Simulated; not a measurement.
# SnTlAs2S6, a composed functional: a self-consistent calculation at fixed positions

Program: an electronic-structure code (development build), plane waves with its own PAW datasets. The cell is a crystal's, with a point defect. It was generated, and needn't be a real material.

## Input

Lengths are in Å, energies in eV and positions fractional. Keys for the starting density, mixing and convergence are left out.

```yaml
crystal:
  lattice:
    - [6.71116, -0.001495, -0.011953]
    - [-3.356875, 5.817268, -0.001718]
    - [-0.012819, -0.009529, 7.192659]
  atoms:
    - { symbol: Sn, position: [0.011966, 0.999708, 0.020412] }
    - { symbol: Tl, position: [0.661143, 0.351361, 0.607132] }
    - { symbol: As, position: [0.344344, 0.684386, 0.943343] }
    - { symbol: As, position: [0.663694, 0.341618, 0.077446] }
    - { symbol: S, position: [0.239457, 0.340644, 0.7736] }
    - { symbol: S, position: [0.672352, 0.883845, 0.74566] }
    - { symbol: S, position: [0.127838, 0.773325, 0.76905] }
    - { symbol: S, position: [0.800861, 0.637586, 0.235643] }
    - { symbol: S, position: [0.32256, 0.143921, 0.217461] }
    - { symbol: S, position: [0.87764, 0.214122, 0.222545] }
kpoints:
  mp_grid: { grid: [3, 3, 3], shift: [0.0, 0.0, 0.0] }
magnetization:
  spin_polarized: false
scf:
  occupations: { method: fermi_dirac }
  lower_state_search: "off"
hamiltonian:
  pseudopotentials: { kind: paw }
  xc: { exchange: slater, correlation: none }
basis:
  ecutwfc: 420
```

## Result

- Free energy: -31063.9644 eV per cell, -3106.3964 eV per atom (its zero depends on the PAW datasets)
- Energy extrapolated to zero smearing: -31063.8770 eV per cell
- Valence electrons: 93
- k-points at the start of the run: 14
- Spin: not polarised

Electrons near each atom are the smooth valence density's integral over a sphere (radii in Å: Sn 1.40, Tl 1.40, As 1.40, S 1.32). The spheres may overlap, only waves up to 11 Å⁻¹ are summed, and the values aren't ionic charges.

| Atom | Electrons |
|---|---|
| Sn 1 | 12.31 |
| Tl 2 | 11.09 |
| As 3 | 13.97 |
| As 4 | 14.40 |
| S 5 | 5.10 |
| S 6 | 5.04 |
| S 7 | 5.19 |
| S 8 | 5.38 |
| S 9 | 5.38 |
| S 10 | 5.22 |

Long-wave Fourier components of the smooth valence density, as its integral over the cell times exp(-iG·r), in electrons:

| h k l | d, Å | Re | Im |
|---|---|---|---|
| 0 0 1 | 7.193 | 31.9 | 3.95 |
| 0 1 0 | 5.816 | -4.49 | -8.39 |
| 1 -1 0 | 5.814 | -0.94 | -12.0 |
| 1 0 0 | 5.812 | -3.90 | 8.02 |
| 1 0 -1 | 4.530 | -6.50 | -3.10 |
| 0 1 -1 | 4.529 | 15.7 | 8.87 |
| 1 -1 -1 | 4.526 | 12.8 | 8.63 |
| 1 -1 1 | 4.518 | -7.34 | 2.09 |
| 0 1 1 | 4.517 | -6.64 | 3.46 |
| 1 0 1 | 4.511 | 12.8 | -13.3 |
| 0 0 2 | 3.596 | 6.13 | -13.6 |
| 1 -2 0 | 3.358 | 31.1 | 7.40 |
| 1 1 0 | 3.357 | 31.0 | -2.70 |
| 2 -1 0 | 3.356 | 30.2 | -1.21 |

This state isn't known to be the ground state.
